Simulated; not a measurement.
# Se8Ni3, r2SCAN: a self-consistent calculation at fixed positions

Program: an electronic-structure code (development build), plane waves with its own PAW datasets. The cell is a known structure type with other elements put in, then strained and with its atoms displaced. It was generated, and needn't be a real material.

## Input

Lengths are in Å, energies in eV and positions fractional. Keys for the starting density, mixing and convergence are left out.

```yaml
crystal:
  lattice:
    - [4.130192, 2.383222, 3.284899]
    - [-4.127692, 2.379447, 3.284496]
    - [-0.00202, -4.765644, 3.286863]
  atoms:
    - { symbol: Se, position: [0.885422, 0.081479, 0.585913] }
    - { symbol: Se, position: [0.61422, 0.869961, 0.124392] }
    - { symbol: Se, position: [0.133779, 0.623487, 0.876531] }
    - { symbol: Se, position: [0.139427, 0.876941, 0.37595] }
    - { symbol: Se, position: [0.390008, 0.095236, 0.851484] }
    - { symbol: Se, position: [0.906971, 0.330312, 0.143818] }
    - { symbol: Ni, position: [0.458347, 0.535069, 0.94314] }
    - { symbol: Ni, position: [0.977099, 0.472377, 0.519193] }
    - { symbol: Ni, position: [0.486169, 0.98413, 0.50753] }
    - { symbol: Se, position: [0.357669, 0.487856, 0.391069] }
    - { symbol: Se, position: [0.622223, 0.643298, 0.658347] }
kpoints:
  mp_grid: { grid: [3, 3, 3], shift: [0.5, 0.0, 0.0] }
magnetization:
  spin_polarized: false
scf:
  occupations: { method: fermi_dirac, width: 0.035 }
  lower_state_search: "off"
hamiltonian:
  pseudopotentials: { kind: paw }
  xc: r2scan
basis:
  ecutwfc: 500
```

## Result

- Free energy: -61358.5883 eV per cell, -5578.0535 eV per atom (its zero depends on the PAW datasets)
- Energy extrapolated to zero smearing: -61358.5736 eV per cell
- Valence electrons: 182
- k-points at the start of the run: 14
- Spin: not polarised

Electrons near each atom are the smooth valence density's integral over a sphere (radii in Å: Se 1.40, Ni 1.38). The spheres may overlap, only waves up to 11 Å⁻¹ are summed, and the values aren't ionic charges.

| Atom | Electrons |
|---|---|
| Se 1 | 15.21 |
| Se 2 | 15.08 |
| Se 3 | 15.42 |
| Se 4 | 15.30 |
| Se 5 | 15.17 |
| Se 6 | 14.92 |
| Ni 7 | 18.61 |
| Ni 8 | 17.95 |
| Ni 9 | 18.24 |
| Se 10 | 15.20 |
| Se 11 | 15.62 |

Long-wave Fourier components of the smooth valence density, as its integral over the cell times exp(-iG·r), in electrons:

| h k l | d, Å | Re | Im |
|---|---|---|---|
| 1 0 0 | 5.789 | -15.6 | -8.54 |
| 0 0 1 | 5.788 | -20.8 | 8.99 |
| 0 1 0 | 5.785 | -11.9 | 15.1 |
| 1 -1 0 | 4.129 | -20.5 | 25.3 |
| 1 0 -1 | 4.129 | -17.4 | 7.83 |
| 0 1 -1 | 4.125 | -10.8 | 5.23 |
| 0 1 1 | 4.059 | -17.0 | -4.37 |
| 1 0 1 | 4.058 | -15.4 | -14.2 |
| 1 1 0 | 4.056 | -6.90 | -10.2 |
| 1 -1 -1 | 3.362 | -0.10 | -4.45 |
| 1 -1 1 | 3.360 | 17.3 | 9.49 |
| 1 1 -1 | 3.359 | 7.60 | 11.1 |
| 1 1 1 | 3.285 | 1.62 | -1.12 |
| 2 0 0 | 2.894 | 41.5 | 11.8 |

This state isn't known to be the ground state.
